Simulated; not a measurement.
# Li2Re, r2SCAN: a self-consistent calculation at fixed positions

Program: an electronic-structure code (development build), plane waves with its own PAW datasets. The cell is a crystal's, with a point defect. It was generated, and needn't be a real material.

## Input

Lengths are in Å, energies in eV and positions fractional. Keys for the starting density, mixing and convergence are left out.

```yaml
crystal:
  lattice:
    - [0.040758, 3.09923, 3.260303]
    - [3.109549, 0.069952, 3.231109]
    - [3.168175, 3.128662, 0.011325]
  atoms:
    - { symbol: Li, position: [0.25329, 0.270731, 0.244535] }
    - { symbol: Li, position: [0.778388, 0.715026, 0.76852] }
    - { symbol: Re, position: [0.499989, 0.485135, 0.501723] }
kpoints:
  mp_grid: { grid: [5, 5, 5], shift: [0.5, 0.0, 0.5] }
magnetization:
  spin_polarized: false
scf:
  occupations: { method: fermi_dirac }
  lower_state_search: "off"
hamiltonian:
  pseudopotentials: { kind: paw }
  xc: r2scan
basis:
  ecutwfc: 500
```

## Result

- Free energy: -11285.0116 eV per cell, -3761.6705 eV per atom (its zero depends on the PAW datasets)
- Energy extrapolated to zero smearing: -11284.9374 eV per cell
- Valence electrons: 21
- k-points at the start of the run: 63
- Spin: not polarised

Electrons near each atom are the smooth valence density's integral over a sphere (radii in Å: Li 1.40, Re 1.40). The spheres may overlap, only waves up to 11 Å⁻¹ are summed, and the values aren't ionic charges.

| Atom | Electrons |
|---|---|
| Li 1 | 2.83 |
| Li 2 | 2.84 |
| Re 3 | 13.24 |

Long-wave Fourier components of the smooth valence density, as its integral over the cell times exp(-iG·r), in electrons:

| h k l | d, Å | Re | Im |
|---|---|---|---|
| 1 1 1 | 3.678 | -9.73 | -0.84 |
| 0 0 1 | 3.661 | -9.50 | 0.09 |
| 1 0 0 | 3.611 | -9.37 | -0.04 |
| 0 1 0 | 3.568 | -10.3 | -0.93 |
| 1 1 0 | 3.240 | 4.94 | 1.04 |
| 0 1 1 | 3.117 | 4.71 | 0.69 |
| 1 0 1 | 3.078 | 4.76 | 0.44 |
| 1 0 -1 | 2.253 | 8.81 | -0.12 |
| 2 1 1 | 2.246 | 8.71 | -0.15 |
| 1 2 1 | 2.240 | 8.69 | 0.83 |
| 1 1 2 | 2.226 | 8.69 | -0.03 |
| 0 1 -1 | 2.217 | 8.59 | 0.84 |
| 1 -1 0 | 2.156 | 8.31 | -0.93 |
| 2 2 1 | 1.947 | -4.58 | -0.70 |

This state isn't known to be the ground state.
